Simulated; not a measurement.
# Ir6As6Ca3, PBE: a self-consistent calculation at fixed positions

Program: an electronic-structure code (development build), plane waves with its own PAW datasets. The cell is a known structure type with other elements put in, then strained and with its atoms displaced. It was generated, and needn't be a real material.

## Input

Lengths are in Å, energies in eV and positions fractional. Keys for the starting density, mixing and convergence are left out.

```yaml
crystal:
  lattice:
    - [6.603683, -0.051529, 0.021827]
    - [-3.346467, 5.766148, 0.011867]
    - [0.023217, 0.02798, 6.864501]
  atoms:
    - { symbol: Ir, position: [0.138435, 0.980645, 0.154584] }
    - { symbol: Ir, position: [0.033329, 0.159591, 0.818145] }
    - { symbol: Ir, position: [0.864219, 0.866881, 0.493303] }
    - { symbol: Ir, position: [0.503694, 0.990298, 0.656466] }
    - { symbol: Ir, position: [0.994718, 0.548124, 0.327113] }
    - { symbol: Ir, position: [0.489267, 0.468453, 0.001821] }
    - { symbol: As, position: [0.203989, 0.864514, 0.462935] }
    - { symbol: As, position: [0.094646, 0.338556, 0.126493] }
    - { symbol: As, position: [0.674551, 0.801086, 0.776625] }
    - { symbol: As, position: [0.851424, 0.16111, 0.565139] }
    - { symbol: As, position: [0.351524, 0.130579, 0.887808] }
    - { symbol: As, position: [0.769479, 0.677008, 0.211401] }
    - { symbol: Ca, position: [0.627508, 0.020004, 0.157325] }
    - { symbol: Ca, position: [0.021864, 0.587944, 0.831705] }
    - { symbol: Ca, position: [0.421343, 0.417267, 0.4889] }
kpoints:
  mp_grid: { grid: [3, 3, 3], shift: [0.0, 0.5, 0.0] }
magnetization:
  spin_polarized: false
scf:
  occupations: { method: fermi_dirac }
  lower_state_search: "off"
hamiltonian:
  pseudopotentials: { kind: paw }
  xc: pbe
basis:
  ecutwfc: 420
```

## Result

- Free energy: -106196.4047 eV per cell, -7079.7603 eV per atom (its zero depends on the PAW datasets)
- Energy extrapolated to zero smearing: -106196.3496 eV per cell
- Valence electrons: 222
- k-points at the start of the run: 14
- Spin: not polarised

Electrons near each atom are the smooth valence density's integral over a sphere (radii in Å: Ir 1.40, As 1.40, Ca 1.40). The spheres may overlap, only waves up to 11 Å⁻¹ are summed, and the values aren't ionic charges.

| Atom | Electrons |
|---|---|
| Ir 1 | 16.58 |
| Ir 2 | 16.77 |
| Ir 3 | 17.09 |
| Ir 4 | 16.96 |
| Ir 5 | 16.72 |
| Ir 6 | 16.63 |
| As 7 | 15.68 |
| As 8 | 14.79 |
| As 9 | 15.14 |
| As 10 | 16.08 |
| As 11 | 15.60 |
| As 12 | 15.54 |
| Ca 13 | 8.58 |
| Ca 14 | 8.54 |
| Ca 15 | 8.52 |

Long-wave Fourier components of the smooth valence density, as its integral over the cell times exp(-iG·r), in electrons:

| h k l | d, Å | Re | Im |
|---|---|---|---|
| 0 0 1 | 6.864 | -0.49 | 0.96 |
| 1 -1 0 | 5.763 | 24.5 | -1.95 |
| 0 1 0 | 5.740 | 28.4 | 4.07 |
| 1 0 0 | 5.685 | 24.1 | 2.30 |
| 0 1 1 | 4.421 | -4.11 | 4.02 |
| 1 -1 1 | 4.418 | 1.94 | -3.15 |
| 1 -1 -1 | 4.410 | 45.0 | -2.36 |
| 1 0 1 | 4.400 | -16.6 | -41.1 |
| 0 1 -1 | 4.386 | -32.2 | -48.3 |
| 1 0 -1 | 4.357 | -8.01 | 6.60 |
| 0 0 2 | 3.432 | -0.43 | -6.71 |
| 1 -2 0 | 3.333 | -30.5 | -5.09 |
| 2 -1 0 | 3.301 | -34.9 | 19.6 |
| 1 1 0 | 3.288 | -25.9 | -3.64 |

This state isn't known to be the ground state.
